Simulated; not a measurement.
# Sb2Te2Se, PBE: a self-consistent calculation at fixed positions

Program: an electronic-structure code (development build), plane waves with its own PAW datasets. The cell is strained, with displaced atoms. It was generated, and needn't be a real material.

## Input

Lengths are in Å, energies in eV and positions fractional. Keys for the starting density, mixing and convergence are left out.

```yaml
crystal:
  lattice:
    - [1.977195, 3.769002, 0.081005]
    - [-1.979188, 3.770153, 0.043699]
    - [0.089554, -2.341497, 10.007231]
  atoms:
    - { symbol: Sb, position: [0.323029, 0.443697, 0.167146] }
    - { symbol: Sb, position: [0.572054, 0.653414, 0.806592] }
    - { symbol: Te, position: [0.810439, 0.739378, 0.394705] }
    - { symbol: Te, position: [0.252434, 0.145943, 0.642269] }
    - { symbol: Se, position: [0.012579, 0.005718, 0.022179] }
kpoints:
  mp_grid: { grid: [5, 5, 2], shift: [0.0, 0.5, 0.5] }
magnetization:
  spin_polarized: false
scf:
  occupations: { method: fermi_dirac }
  lower_state_search: "off"
hamiltonian:
  pseudopotentials: { kind: paw }
  xc: pbe
basis:
  ecutwfc: 420
```

## Result

- Free energy: -32397.4298 eV per cell, -6479.4860 eV per atom (its zero depends on the PAW datasets)
- Energy extrapolated to zero smearing: -32397.3959 eV per cell
- Valence electrons: 78
- k-points at the start of the run: 25
- Spin: not polarised

Electrons near each atom are the smooth valence density's integral over a sphere (radii in Å: Sb 1.40, Te 1.40, Se 1.40). The spheres may overlap, only waves up to 11 Å⁻¹ are summed, and the values aren't ionic charges.

| Atom | Electrons |
|---|---|
| Sb 1 | 12.91 |
| Sb 2 | 13.07 |
| Te 3 | 13.97 |
| Te 4 | 14.13 |
| Se 5 | 14.98 |

Long-wave Fourier components of the smooth valence density, as the integral over the cell of the density times exp(-iG·r), in electrons:

| h k l | d, Å | Re | Im |
|---|---|---|---|
| 0 0 1 | 10.043 | 5.73 | 1.30 |
| 0 0 2 | 5.022 | -1.58 | -6.20 |
| 1 1 -1 | 3.724 | 1.53 | 3.15 |
| 1 1 0 | 3.685 | -4.42 | -4.51 |
| 1 0 0 | 3.490 | 2.29 | -6.15 |
| 0 1 0 | 3.480 | 2.67 | 6.36 |
| 0 1 -1 | 3.413 | -0.56 | -8.68 |
| 1 0 -1 | 3.387 | 1.09 | 3.71 |
| 0 0 3 | 3.348 | 5.99 | -14.1 |
| 1 1 -2 | 3.325 | 3.84 | 7.66 |
| 1 1 1 | 3.244 | 47.8 | -0.09 |
| 1 0 1 | 3.214 | 5.64 | -12.9 |
| 0 1 1 | 3.176 | 3.95 | 3.87 |
| 0 1 -2 | 3.030 | 41.2 | 4.99 |

This state isn't known to be the ground state.
